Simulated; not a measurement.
# Yb2Cl2O4H4, a composed functional: a self-consistent calculation at fixed positions

Program: an electronic-structure code (development build), plane waves with its own PAW datasets. The cell matches entry 4315698 of the Crystallography Open Database, at 0.984 times its volume per atom.

## Input

Lengths are in Å, energies in eV and positions fractional. Keys for the starting density, mixing and convergence are left out.

```yaml
crystal:
  lattice:
    - [6.139821, 0.0, 0.0]
    - [0.0, 3.506849, 0.0]
    - [-1.726898, 0.0, 6.272464]
  atoms:
    - { symbol: Yb, position: [0.28036, 0.25, 0.10779] }
    - { symbol: Yb, position: [0.71964, 0.75, 0.89221] }
    - { symbol: Cl, position: [0.2279, 0.75, 0.4242] }
    - { symbol: Cl, position: [0.7721, 0.25, 0.5758] }
    - { symbol: O, position: [0.1049, 0.75, 0.9072] }
    - { symbol: O, position: [0.8951, 0.25, 0.0928] }
    - { symbol: H, position: [0.13, 0.75, 0.7655] }
    - { symbol: H, position: [0.87, 0.25, 0.2345] }
    - { symbol: O, position: [0.5411, 0.75, 0.1587] }
    - { symbol: O, position: [0.4589, 0.25, 0.8413] }
    - { symbol: H, position: [0.6459, 0.75, 0.3005] }
    - { symbol: H, position: [0.3541, 0.25, 0.6995] }
kpoints:
  mp_grid: { grid: [3, 5, 3], shift: [0.5, 0.0, 0.0] }
magnetization:
  spin_polarized: false
scf:
  occupations: { method: fermi_dirac }
  lower_state_search: "off"
hamiltonian:
  pseudopotentials: { kind: paw }
  xc:
    exchange: { pbe: { weight: 1.0, kappa: 1.129, mu: 0.1167 } }
    correlation: pbesol
basis:
  ecutwfc: 420
```

## Result

- Free energy: -31774.7953 eV per cell, -2647.8996 eV per atom (its zero depends on the PAW datasets)
- Energy extrapolated to zero smearing: -31774.4994 eV per cell
- Valence electrons: 90
- k-points at the start of the run: 15
- Spin: not polarised

Electrons near each atom are the smooth valence density's integral over a sphere (radii in Å: Yb 1.40, Cl 1.28, O 0.95, H 0.66). The spheres may overlap, only waves up to 11 Å⁻¹ are summed, and the values aren't ionic charges.

| Atom | Electrons |
|---|---|
| Yb 1 | 22.08 |
| Yb 2 | 22.08 |
| Cl 3 | 6.22 |
| Cl 4 | 6.22 |
| O 5 | 5.87 |
| O 6 | 5.87 |
| H 7 | 1.03 |
| H 8 | 1.03 |
| O 9 | 5.87 |
| O 10 | 5.87 |
| H 11 | 1.03 |
| H 12 | 1.03 |

Long-wave Fourier components of the smooth valence density, as its integral over the cell times exp(-iG·r), in electrons:

| h k l | d, Å | Re | Im |
|---|---|---|---|
| 0 0 1 | 6.272 | 38.0 | 0.00 |
| 1 0 0 | 5.920 | -8.25 | 0.00 |
| 1 0 -1 | 5.022 | 16.3 | 0.00 |
| 1 0 1 | 3.828 | -24.4 | 0.00 |
| 1 0 -2 | 3.137 | 24.6 | 0.00 |
| 0 0 2 | 3.136 | 9.54 | 0.00 |
| 0 1 1 | 3.061 | -14.7 | 0.00 |
| 0 1 -1 | 3.061 | 14.7 | 0.00 |
| 1 1 0 | 3.017 | -21.9 | 0.00 |
| 1 -1 0 | 3.017 | 21.9 | 0.00 |
| 2 0 -1 | 3.002 | -19.3 | 0.00 |
| 2 0 0 | 2.960 | -26.9 | 0.00 |
| 1 1 -1 | 2.875 | -18.5 | 0.00 |
| 1 -1 -1 | 2.875 | 18.5 | 0.00 |

This state isn't known to be the ground state.
